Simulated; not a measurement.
# Br4Cu4Se3SHg4, r2SCAN: a self-consistent calculation at fixed positions

Program: an electronic-structure code (development build), plane waves with its own PAW datasets. The cell is a crystal's, with a point defect. It was generated, and needn't be a real material.

## Input

Lengths are in Å, energies in eV and positions fractional. Keys for the starting density, mixing and convergence are left out.

```yaml
crystal:
  lattice:
    - [10.185589, -0.032784, 0.03014]
    - [-0.013858, 4.340755, 0.017138]
    - [0.027348, 0.036789, 9.241131]
  atoms:
    - { symbol: Br, position: [0.240481, 0.029728, 0.480166] }
    - { symbol: Br, position: [0.773951, 0.956364, 0.542817] }
    - { symbol: Cu, position: [0.078771, 0.965849, 0.214075] }
    - { symbol: Cu, position: [0.412875, 0.045373, 0.206717] }
    - { symbol: Cu, position: [0.58633, 0.935975, 0.790031] }
    - { symbol: Cu, position: [0.924329, 0.006877, 0.78838] }
    - { symbol: Br, position: [0.266277, 0.985945, 0.017162] }
    - { symbol: Br, position: [0.741902, 0.987272, 0.974313] }
    - { symbol: Se, position: [0.014265, 0.482662, 0.760096] }
    - { symbol: Se, position: [0.473401, 0.523673, 0.764839] }
    - { symbol: S, position: [0.516035, 0.50815, 0.22321] }
    - { symbol: Se, position: [0.993968, 0.520115, 0.235738] }
    - { symbol: Hg, position: [0.251475, 0.477774, 0.768927] }
    - { symbol: Hg, position: [0.744301, 0.522809, 0.209089] }
    - { symbol: Hg, position: [0.014295, 0.520543, 0.507922] }
    - { symbol: Hg, position: [0.496382, 0.487351, 0.494701] }
kpoints:
  mp_grid: { grid: [2, 4, 2], shift: [0.5, 0.5, 0.0] }
magnetization:
  spin_polarized: false
scf:
  occupations: { method: cold, width: 0.0666 }
  lower_state_search: "off"
hamiltonian:
  pseudopotentials: { kind: paw }
  xc: r2scan
basis:
  ecutwfc: 500
```

## Result

- Free energy: -110351.8043 eV per cell, -6896.9878 eV per atom (its zero depends on the PAW datasets)
- Energy extrapolated to zero smearing: -110351.8043 eV per cell
- Valence electrons: 238
- k-points at the start of the run: 8
- Spin: not polarised

Electrons near each atom are the smooth valence density's integral over a sphere (radii in Å: Br 1.40, Cu 1.40, Se 1.40, S 1.32, Hg 1.40). The spheres may overlap, only waves up to 11 Å⁻¹ are summed, and the values aren't ionic charges.

| Atom | Electrons |
|---|---|
| Br 1 | 6.06 |
| Br 2 | 6.07 |
| Cu 3 | 18.56 |
| Cu 4 | 18.43 |
| Cu 5 | 18.59 |
| Cu 6 | 18.49 |
| Br 7 | 6.15 |
| Br 8 | 6.17 |
| Se 9 | 15.41 |
| Se 10 | 15.45 |
| S 11 | 5.40 |
| Se 12 | 15.33 |
| Hg 13 | 18.78 |
| Hg 14 | 18.63 |
| Hg 15 | 18.68 |
| Hg 16 | 18.51 |

Long-wave Fourier components of the smooth valence density, as its integral over the cell times exp(-iG·r), in electrons:

| h k l | d, Å | Re | Im |
|---|---|---|---|
| 1 0 0 | 10.185 | 10.5 | -5.37 |
| 0 0 1 | 9.241 | -7.84 | 11.9 |
| 1 0 1 | 6.864 | -0.71 | -3.01 |
| 1 0 -1 | 6.824 | -4.87 | 11.5 |
| 2 0 0 | 5.093 | 59.2 | 0.29 |
| 0 0 2 | 4.620 | -81.7 | -5.23 |
| 2 0 1 | 4.471 | -26.7 | 10.0 |
| 2 0 -1 | 4.449 | -23.7 | -5.73 |
| 0 1 0 | 4.341 | -23.1 | 9.02 |
| 1 0 2 | 4.217 | -12.7 | -1.52 |
| 1 0 -2 | 4.198 | -7.61 | 5.17 |
| 1 -1 0 | 4.002 | 3.88 | 1.23 |
| 1 1 0 | 3.984 | -15.2 | 5.61 |
| 0 1 1 | 3.941 | 34.3 | -7.70 |

This state isn't known to be the ground state.
